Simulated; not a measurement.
# EuIn3Zn, PBE +U: a self-consistent calculation at fixed positions

Program: an electronic-structure code (development build), plane waves with its own PAW datasets. The cell is a known structure type with other elements put in, then strained and with its atoms displaced. It was generated, and needn't be a real material.

## Input

Lengths are in Å, energies in eV and positions fractional. Keys for the starting density, mixing and convergence are left out.

```yaml
crystal:
  lattice:
    - [-0.003766, 4.585775, -0.001432]
    - [4.583387, -0.003766, -0.000149]
    - [2.29001, 2.292932, -6.185151]
  atoms:
    - { symbol: Eu, position: [0.966475, 0.029952, 0.039218] }
    - { symbol: In, position: [0.655796, 0.607763, 0.767182] }
    - { symbol: In, position: [0.411315, 0.393976, 0.234281] }
    - { symbol: In, position: [0.749352, 0.201215, 0.505356] }
    - { symbol: Zn, position: [0.24033, 0.717755, 0.492251] }
kpoints:
  mp_grid: { grid: [4, 4, 3], shift: [0.5, 0.0, 0.5] }
magnetization:
  spin_polarized: true
scf:
  occupations: { method: fermi_dirac }
hamiltonian:
  pseudopotentials: { kind: paw }
  xc: pbe
  hubbard:
    projectors: all-electron-ortho-atomic
    sites: [{ species: Eu, l: f, u_eff: 6.94 }]
basis:
  ecutwfc: 420
```

## Result

- Free energy: -28879.6518 eV per cell, -5775.9304 eV per atom (its zero depends on the PAW datasets)
- Energy extrapolated to zero smearing: -28879.6197 eV per cell
- Valence electrons: 68
- k-points at the start of the run: 24
- Spin: collinear
- Total spin moment of the cell: about 7.1 μB

Electrons near each atom are the smooth valence density's integral over a sphere (radii in Å: Eu 1.40, In 1.40, Zn 1.40). The spheres may overlap, only waves up to 11 Å⁻¹ are summed, and the values aren't ionic charges. The spin moments are the program's own, from other spheres that don't overlap.

| Atom | Electrons | Spin moment, μB |
|---|---|---|
| Eu 1 | 14.83 | 6.96 |
| In 2 | 11.59 | -0.01 |
| In 3 | 11.61 | 0.00 |
| In 4 | 11.57 | -0.01 |
| Zn 5 | 11.15 | -0.01 |

Eigenvalues of the Hubbard occupation matrices (spin up; spin down):

- Eu 1 4f: 0.99 0.99 0.99 0.99 1.00 1.00 1.00; 0.00 0.00 0.00 0.00 0.00 0.00 0.00

Long-wave Fourier components of the smooth valence density, as its integral over the cell times exp(-iG·r), in electrons:

| h k l | d, Å | Re | Im |
|---|---|---|---|
| 0 0 1 | 6.184 | -5.73 | -3.70 |
| 1 0 1 | 4.301 | -3.47 | 2.91 |
| 1 0 0 | 4.299 | -0.95 | 5.36 |
| 0 1 1 | 4.298 | -2.47 | -5.40 |
| 0 1 0 | 4.298 | -2.05 | -1.82 |
| 1 -1 0 | 3.244 | 8.83 | 4.43 |
| 1 1 1 | 3.239 | 9.69 | -10.8 |
| 0 0 2 | 3.092 | 9.82 | -4.32 |
| 1 0 2 | 3.067 | 19.8 | -5.39 |
| 0 1 2 | 3.065 | 16.9 | -5.79 |
| 0 1 -1 | 3.065 | 17.0 | -0.61 |
| 1 0 -1 | 3.065 | 18.4 | 3.28 |
| 1 -1 1 | 2.873 | 27.2 | -2.35 |
| 1 -1 -1 | 2.873 | 22.7 | 2.13 |

This state isn't known to be the ground state.
